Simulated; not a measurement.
# YbBr2, PBE: a self-consistent calculation at fixed positions

Program: an electronic-structure code (development build), plane waves with its own PAW datasets. The cell is a known structure type with other elements put in, at an estimated volume. It was generated, and needn't be a real material.

## Input

Lengths are in Å, energies in eV and positions fractional. Keys for the starting density, mixing and convergence are left out.

```yaml
crystal:
  lattice:
    - [3.928411, 0.0, 0.0]
    - [-1.964205, 3.402107, 0.0]
    - [0.0, 0.0, 6.454554]
  atoms:
    - { symbol: Yb, position: [0.0, 0.0, 0.0] }
    - { symbol: Br, position: [0.33333, 0.66667, 0.25] }
    - { symbol: Br, position: [0.66667, 0.33333, 0.75] }
kpoints:
  mp_grid: { grid: [5, 5, 3], shift: [0.0, 0.0, 0.5] }
magnetization:
  spin_polarized: false
scf:
  occupations: { method: fermi_dirac }
  lower_state_search: "off"
hamiltonian:
  pseudopotentials: { kind: paw }
  xc: pbe
basis:
  ecutwfc: 420
```

## Result

- Free energy: -19366.8538 eV per cell, -6455.6179 eV per atom (its zero depends on the PAW datasets)
- Energy extrapolated to zero smearing: -19366.8432 eV per cell
- Valence electrons: 38
- k-points at the start of the run: 12
- Spin: not polarised

Electrons near each atom are the smooth valence density's integral over a sphere (radii in Å: Yb 1.40, Br 1.40). The spheres may overlap, only waves up to 11 Å⁻¹ are summed, and the values aren't ionic charges.

| Atom | Electrons |
|---|---|
| Yb 1 | 22.22 |
| Br 2 | 6.20 |
| Br 3 | 6.20 |

Long-wave Fourier components of the smooth valence density, as the integral over the cell of the density times exp(-iG·r), in electrons:

| h k l | d, Å | Re | Im |
|---|---|---|---|
| 0 0 1 | 6.455 | 21.6 | 0.00 |
| 0 1 0 | 3.402 | 14.1 | 0.00 |
| 1 0 0 | 3.402 | 14.1 | 0.00 |
| 1 -1 0 | 3.402 | 14.1 | 0.00 |
| 0 0 2 | 3.227 | 10.7 | 0.00 |
| 0 1 1 | 3.010 | 21.6 | 0.00 |
| 0 1 -1 | 3.010 | 11.5 | 0.00 |
| 1 0 1 | 3.010 | 11.5 | 0.00 |
| 1 0 -1 | 3.010 | 21.6 | 0.00 |
| 1 -1 1 | 3.010 | 21.6 | 0.00 |
| 1 -1 -1 | 3.010 | 11.5 | 0.00 |
| 0 1 2 | 2.341 | 15.6 | 0.00 |
| 0 1 -2 | 2.341 | 15.4 | 0.00 |
| 1 0 2 | 2.341 | 15.4 | 0.00 |

This state isn't known to be the ground state.
